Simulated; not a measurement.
# Ni18Nb6, PBE: a self-consistent calculation at fixed positions

Program: an electronic-structure code (development build), plane waves with its own PAW datasets. The cell is a slab in vacuum. It was generated, and needn't be a real material.

## Input

Lengths are in Å, energies in eV and positions fractional. Keys for the starting density, mixing and convergence are left out.

```yaml
crystal:
  lattice:
    - [5.264782, 0.0, 0.0]
    - [0.005187, -4.674569, 0.0]
    - [0.0, 0.0, 28.09292904]
  atoms:
    - { symbol: Ni, position: [0.265356, 0.890396, 0.38180156] }
    - { symbol: Ni, position: [0.256234, 0.854276, 0.53789117] }
    - { symbol: Ni, position: [0.267701, 0.874466, 0.68871388] }
    - { symbol: Ni, position: [0.732236, 0.824846, 0.38930702] }
    - { symbol: Ni, position: [0.772216, 0.83482, 0.5311441] }
    - { symbol: Ni, position: [0.747112, 0.79015, 0.6814916] }
    - { symbol: Ni, position: [0.753486, 0.212962, 0.30256724] }
    - { symbol: Ni, position: [0.724947, 0.165034, 0.46190261] }
    - { symbol: Ni, position: [0.762598, 0.17451, 0.61589712] }
    - { symbol: Ni, position: [0.251794, 0.16179, 0.30354007] }
    - { symbol: Ni, position: [0.241069, 0.146354, 0.45943093] }
    - { symbol: Ni, position: [0.210509, 0.203903, 0.6117637] }
    - { symbol: Nb, position: [0.996261, 0.312143, 0.37545274] }
    - { symbol: Nb, position: [0.014341, 0.357129, 0.52772723] }
    - { symbol: Nb, position: [0.016682, 0.332904, 0.68680034] }
    - { symbol: Nb, position: [0.512315, 0.643678, 0.3083482] }
    - { symbol: Nb, position: [0.478063, 0.680829, 0.45691292] }
    - { symbol: Nb, position: [0.540189, 0.715111, 0.61341572] }
    - { symbol: Ni, position: [0.989697, 0.658148, 0.31125549] }
    - { symbol: Ni, position: [0.022744, 0.695291, 0.45971635] }
    - { symbol: Ni, position: [0.983952, 0.711797, 0.61610782] }
    - { symbol: Ni, position: [0.475126, 0.330817, 0.37695832] }
    - { symbol: Ni, position: [0.501254, 0.353319, 0.53911655] }
    - { symbol: Ni, position: [0.473014, 0.293172, 0.69743276] }
kpoints:
  mp_grid: { grid: [4, 4, 1], shift: [0.0, 0.0, 0.0] }
magnetization:
  spin_polarized: false
scf:
  occupations: { method: fermi_dirac }
  lower_state_search: "off"
hamiltonian:
  pseudopotentials: { kind: paw }
  xc: pbe
efield:
  axis: 3
  dipole_correction: true
  amplitude: -0.278
basis:
  ecutwfc: 420
```

## Result

- Free energy: -132425.6743 eV per cell, -5517.7364 eV per atom (its zero depends on the PAW datasets)
- Energy extrapolated to zero smearing: -132425.3655 eV per cell
- Valence electrons: 402
- k-points at the start of the run: 10
- Spin: not polarised

Electrons near each atom are the smooth valence density's integral over a sphere (radii in Å: Ni 1.38, Nb 1.40). The spheres may overlap, only waves up to 11 Å⁻¹ are summed, and the values aren't ionic charges.

| Atom | Electrons |
|---|---|
| Ni 1 | 17.95 |
| Ni 2 | 17.81 |
| Ni 3 | 17.67 |
| Ni 4 | 17.83 |
| Ni 5 | 17.80 |
| Ni 6 | 17.94 |
| Ni 7 | 17.73 |
| Ni 8 | 17.77 |
| Ni 9 | 17.85 |
| Ni 10 | 17.63 |
| Ni 11 | 17.91 |
| Ni 12 | 17.83 |
| Nb 13 | 11.43 |
| Nb 14 | 11.46 |
| Nb 15 | 11.36 |
| Nb 16 | 11.35 |
| Nb 17 | 11.47 |
| Nb 18 | 11.52 |
| Ni 19 | 17.69 |
| Ni 20 | 17.92 |
| Ni 21 | 17.98 |
| Ni 22 | 17.91 |
| Ni 23 | 17.70 |
| Ni 24 | 17.51 |

Long-wave Fourier components of the smooth valence density, as the integral over the cell of the density times exp(-iG·r), in electrons:

| h k l | d, Å | Re | Im |
|---|---|---|---|
| 0 0 1 | 28.093 | -277 | -4.43 |
| 0 0 2 | 14.046 | 34.1 | 1.64 |
| 0 0 3 | 9.364 | 91.7 | 3.23 |
| 0 0 4 | 7.023 | -36.5 | -0.77 |
| 0 0 5 | 5.619 | -56.1 | -6.77 |
| 1 0 0 | 5.265 | 0.46 | -4.45 |
| 1 0 1 | 5.175 | -2.71 | -0.12 |
| 1 0 -1 | 5.175 | -1.86 | 5.01 |
| 1 0 2 | 4.930 | 9.33 | -6.20 |
| 1 0 -2 | 4.930 | -1.68 | 6.75 |
| 0 0 6 | 4.682 | 49.6 | 7.87 |
| 0 1 0 | 4.675 | 27.8 | -4.66 |
| 0 1 1 | 4.611 | -31.5 | 2.76 |
| 0 1 -1 | 4.611 | -12.9 | -7.87 |

This state isn't known to be the ground state. Spin polarisation was switched off, and a magnetic state may lie much lower.
